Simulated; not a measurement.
# Ge2CaCo2, PBE: a self-consistent calculation at fixed positions

Program: an electronic-structure code (development build), plane waves with its own PAW datasets. The cell is a known structure type with other elements put in, at an estimated volume. It was generated, and needn't be a real material.

## Input

Lengths are in Å, energies in eV and positions fractional. Keys for the starting density, mixing and convergence are left out.

```yaml
crystal:
  lattice:
    - [0.0, 4.079744, 0.0]
    - [4.079744, 0.0, 0.0]
    - [2.039872, 2.039872, -5.009087]
  atoms:
    - { symbol: Ge, position: [0.376, 0.376, 0.248] }
    - { symbol: Ge, position: [0.624, 0.624, 0.752] }
    - { symbol: Ca, position: [0.0, 0.0, 0.0] }
    - { symbol: Co, position: [0.75, 0.25, 0.5] }
    - { symbol: Co, position: [0.25, 0.75, 0.5] }
kpoints:
  mp_grid: { grid: [5, 5, 4], shift: [0.0, 0.0, 0.5] }
magnetization:
  spin_polarized: false
scf:
  occupations: { method: gaussian, width: 0.0529 }
  lower_state_search: "off"
hamiltonian:
  pseudopotentials: { kind: paw }
  xc: pbe
basis:
  ecutwfc: 420
```

## Result

- Free energy: -20661.2800 eV per cell, -4132.2560 eV per atom (its zero depends on the PAW datasets)
- Energy extrapolated to zero smearing: -20661.2780 eV per cell
- Valence electrons: 72
- k-points at the start of the run: 30
- Spin: not polarised

Electrons near each atom are the smooth valence density's integral over a sphere (radii in Å: Ge 1.40, Ca 1.40, Co 1.39). The spheres may overlap, only waves up to 11 Å⁻¹ are summed, and the values aren't ionic charges.

| Atom | Electrons |
|---|---|
| Ge 1 | 13.31 |
| Ge 2 | 13.31 |
| Ca 3 | 8.62 |
| Co 4 | 16.77 |
| Co 5 | 16.77 |

Long-wave Fourier components of the smooth valence density, as its integral over the cell times exp(-iG·r), in electrons:

| h k l | d, Å | Re | Im |
|---|---|---|---|
| 0 0 1 | 5.009 | -22.2 | 0.00 |
| 0 1 0 | 3.778 | -8.79 | 0.00 |
| 0 1 1 | 3.778 | -8.79 | 0.00 |
| 1 0 0 | 3.778 | -8.79 | 0.00 |
| 1 0 1 | 3.778 | -8.79 | 0.00 |
| 1 1 1 | 2.885 | -0.40 | 0.00 |
| 1 -1 0 | 2.885 | -0.39 | 0.00 |
| 0 1 2 | 2.584 | 17.1 | 0.00 |
| 0 1 -1 | 2.584 | 17.1 | 0.00 |
| 1 0 2 | 2.584 | 17.1 | 0.00 |
| 1 0 -1 | 2.584 | 17.1 | 0.00 |
| 0 0 2 | 2.505 | 9.96 | 0.00 |
| 1 1 0 | 2.500 | 27.6 | 0.00 |
| 1 1 2 | 2.500 | 27.6 | 0.00 |

This state isn't known to be the ground state.
